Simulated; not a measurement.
# PtSb2, r2SCAN: a self-consistent calculation at fixed positions

Program: an electronic-structure code (development build), plane waves with its own PAW datasets. The cell is a known structure type with other elements put in, then strained and with its atoms displaced. It was generated, and needn't be a real material.

## Input

Lengths are in Å, energies in eV and positions fractional. Keys for the starting density, mixing and convergence are left out.

```yaml
crystal:
  lattice:
    - [-0.031559, 3.158577, 3.149997]
    - [3.289594, -0.099322, 3.217759]
    - [3.204278, 3.141023, -0.014006]
  atoms:
    - { symbol: Pt, position: [0.089633, 0.922934, 0.970458] }
    - { symbol: Sb, position: [0.272945, 0.250606, 0.282127] }
    - { symbol: Sb, position: [0.747046, 0.751399, 0.729828] }
kpoints:
  mp_grid: { grid: [5, 5, 5], shift: [0.0, 0.0, 0.0] }
magnetization:
  spin_polarized: false
scf:
  occupations: { method: tetrahedron }
  lower_state_search: "off"
hamiltonian:
  pseudopotentials: { kind: paw }
  xc: r2scan
basis:
  ecutwfc: 500
```

## Result

- Free energy: -25534.7819 eV per cell, -8511.5940 eV per atom (its zero depends on the PAW datasets)
- Valence electrons: 48
- k-points at the start of the run: 63
- Spin: not polarised

Electrons near each atom are the smooth valence density's integral over a sphere (radii in Å: Pt 1.40, Sb 1.40). The spheres may overlap, only waves up to 11 Å⁻¹ are summed, and the values aren't ionic charges.

| Atom | Electrons |
|---|---|
| Pt 1 | 17.32 |
| Sb 2 | 13.22 |
| Sb 3 | 13.25 |

Long-wave Fourier components of the smooth valence density, as its integral over the cell times exp(-iG·r), in electrons:

| h k l | d, Å | Re | Im |
|---|---|---|---|
| 0 1 0 | 3.812 | 11.6 | 6.09 |
| 1 0 0 | 3.706 | 9.22 | -6.79 |
| 0 0 1 | 3.681 | 9.27 | 2.50 |
| 1 1 1 | 3.658 | 17.5 | 0.83 |
| 0 1 1 | 3.261 | -9.49 | 8.07 |
| 1 0 1 | 3.197 | -7.28 | -2.44 |
| 1 1 0 | 3.190 | -7.03 | 0.36 |
| 1 -1 0 | 2.325 | 17.8 | -7.86 |
| 1 2 1 | 2.299 | 19.8 | 2.97 |
| 0 1 -1 | 2.287 | 21.0 | 2.76 |
| 1 0 -1 | 2.262 | 19.0 | -5.71 |
| 1 1 2 | 2.243 | 19.5 | 0.49 |
| 2 1 1 | 2.230 | 19.2 | -5.50 |
| 0 2 1 | 1.992 | 4.27 | 5.71 |

This state isn't known to be the ground state.
